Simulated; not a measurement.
# Li2Pt2Ga3Si, r2SCAN: a self-consistent calculation at fixed positions

Program: an electronic-structure code (development build), plane waves with its own PAW datasets. The cell is a crystal's, with a point defect. It was generated, and needn't be a real material.

## Input

Lengths are in Å, energies in eV and positions fractional. Keys for the starting density, mixing and convergence are left out.

```yaml
crystal:
  lattice:
    - [-3.111952, 6.235033, 3.106424]
    - [3.117795, -0.00242, 3.117107]
    - [3.110556, 3.114409, 0.004819]
  atoms:
    - { symbol: Li, position: [0.003592, 0.995033, 0.006757] }
    - { symbol: Li, position: [0.502001, 0.514204, 0.997531] }
    - { symbol: Pt, position: [0.248588, 0.730949, 0.526473] }
    - { symbol: Pt, position: [0.746021, 0.235135, 0.525633] }
    - { symbol: Ga, position: [0.127842, 0.385036, 0.245855] }
    - { symbol: Ga, position: [0.621568, 0.872384, 0.247469] }
    - { symbol: Ga, position: [0.372914, 0.107819, 0.766819] }
    - { symbol: Si, position: [0.875451, 0.625973, 0.740496] }
kpoints:
  mp_grid: { grid: [3, 5, 5], shift: [0.5, 0.0, 0.5] }
magnetization:
  spin_polarized: false
scf:
  occupations: { method: fermi_dirac }
  lower_state_search: "off"
hamiltonian:
  pseudopotentials: { kind: paw }
  xc: r2scan
basis:
  ecutwfc: 500
```

## Result

- Free energy: -37498.0215 eV per cell, -4687.2527 eV per atom (its zero depends on the PAW datasets)
- Energy extrapolated to zero smearing: -37497.9980 eV per cell
- Valence electrons: 85
- k-points at the start of the run: 38
- Spin: not polarised

Electrons near each atom are the smooth valence density's integral over a sphere (radii in Å: Li 1.40, Pt 1.40, Ga 1.40, Si 1.40). The spheres may overlap, only waves up to 11 Å⁻¹ are summed, and the values aren't ionic charges.

| Atom | Electrons |
|---|---|
| Li 1 | 2.79 |
| Li 2 | 2.81 |
| Pt 3 | 17.03 |
| Pt 4 | 16.99 |
| Ga 5 | 12.07 |
| Ga 6 | 12.08 |
| Ga 7 | 12.10 |
| Si 8 | 3.18 |

Long-wave Fourier components of the smooth valence density, as its integral over the cell times exp(-iG·r), in electrons:

| h k l | d, Å | Re | Im |
|---|---|---|---|
| 1 0 0 | 7.186 | -6.74 | -6.74 |
| 0 1 0 | 3.758 | 5.78 | -4.30 |
| 0 1 1 | 3.756 | 6.76 | 6.50 |
| 1 0 1 | 3.755 | 5.24 | -6.61 |
| 1 -1 0 | 3.601 | -22.5 | 10.7 |
| 1 1 1 | 3.598 | -20.9 | 9.07 |
| 2 0 0 | 3.593 | -21.3 | -9.33 |
| 0 0 1 | 3.590 | -19.4 | -4.29 |
| 2 0 1 | 3.117 | -2.82 | -2.89 |
| 1 -1 -1 | 3.113 | -2.74 | 1.65 |
| 1 1 0 | 3.112 | -2.75 | 1.87 |
| 2 -1 0 | 2.861 | -4.48 | 5.80 |
| 2 1 1 | 2.858 | -4.72 | 4.62 |
| 1 0 -1 | 2.851 | -5.93 | 4.60 |

This state isn't known to be the ground state.
